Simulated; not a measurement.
# LaSi3Ir, r2SCAN: a self-consistent calculation at fixed positions

Program: an electronic-structure code (development build), plane waves with its own PAW datasets. The cell is a crystal's, with a point defect. It was generated, and needn't be a real material.

## Input

Lengths are in Å, energies in eV and positions fractional. Keys for the starting density, mixing and convergence are left out.

```yaml
crystal:
  lattice:
    - [0.126963, 4.271705, 0.050582]
    - [4.355443, 0.126963, 0.032277]
    - [2.204119, 2.141221, -4.807244]
  atoms:
    - { symbol: La, position: [0.965663, 0.950735, 0.022038] }
    - { symbol: Si, position: [0.769303, 0.251828, 0.50675] }
    - { symbol: Ir, position: [0.287974, 0.740651, 0.510968] }
    - { symbol: Si, position: [0.637493, 0.666625, 0.689491] }
    - { symbol: Si, position: [0.430065, 0.434543, 0.166117] }
kpoints:
  mp_grid: { grid: [5, 5, 4], shift: [0.0, 0.0, 0.5] }
magnetization:
  spin_polarized: false
scf:
  occupations: { method: fermi_dirac, width: 0.0163 }
  lower_state_search: "off"
hamiltonian:
  pseudopotentials: { kind: paw }
  xc: r2scan
basis:
  ecutwfc: 500
```

## Result

- Free energy: -20131.8620 eV per cell, -4026.3724 eV per atom (its zero depends on the PAW datasets)
- Energy extrapolated to zero smearing: -20131.8614 eV per cell
- Valence electrons: 40
- k-points at the start of the run: 50
- Spin: not polarised

Electrons near each atom are the smooth valence density's integral over a sphere (radii in Å: La 1.40, Si 1.40, Ir 1.40). The spheres may overlap, only waves up to 11 Å⁻¹ are summed, and the values aren't ionic charges.

| Atom | Electrons |
|---|---|
| La 1 | 8.30 |
| Si 2 | 3.41 |
| Ir 3 | 16.32 |
| Si 4 | 4.47 |
| Si 5 | 3.46 |

Long-wave Fourier components of the smooth valence density, as its integral over the cell times exp(-iG·r), in electrons:

| h k l | d, Å | Re | Im |
|---|---|---|---|
| 0 0 1 | 4.847 | -8.74 | 0.27 |
| 0 1 0 | 3.989 | 2.13 | 13.4 |
| 0 1 1 | 3.948 | 3.01 | -9.92 |
| 1 0 0 | 3.938 | -0.01 | -8.26 |
| 1 0 1 | 3.871 | 6.80 | 9.75 |
| 1 1 1 | 3.139 | -4.95 | 4.33 |
| 1 -1 0 | 2.960 | -4.63 | 2.98 |
| 1 1 0 | 2.668 | 12.3 | -0.31 |
| 0 1 -1 | 2.611 | 4.36 | -7.12 |
| 1 0 -1 | 2.605 | 4.77 | 8.41 |
| 1 1 2 | 2.603 | 11.5 | -2.17 |
| 0 1 2 | 2.577 | 4.20 | 8.34 |
| 1 0 2 | 2.547 | 0.44 | -6.81 |
| 1 -1 -1 | 2.534 | 11.5 | -1.92 |

This state isn't known to be the ground state.
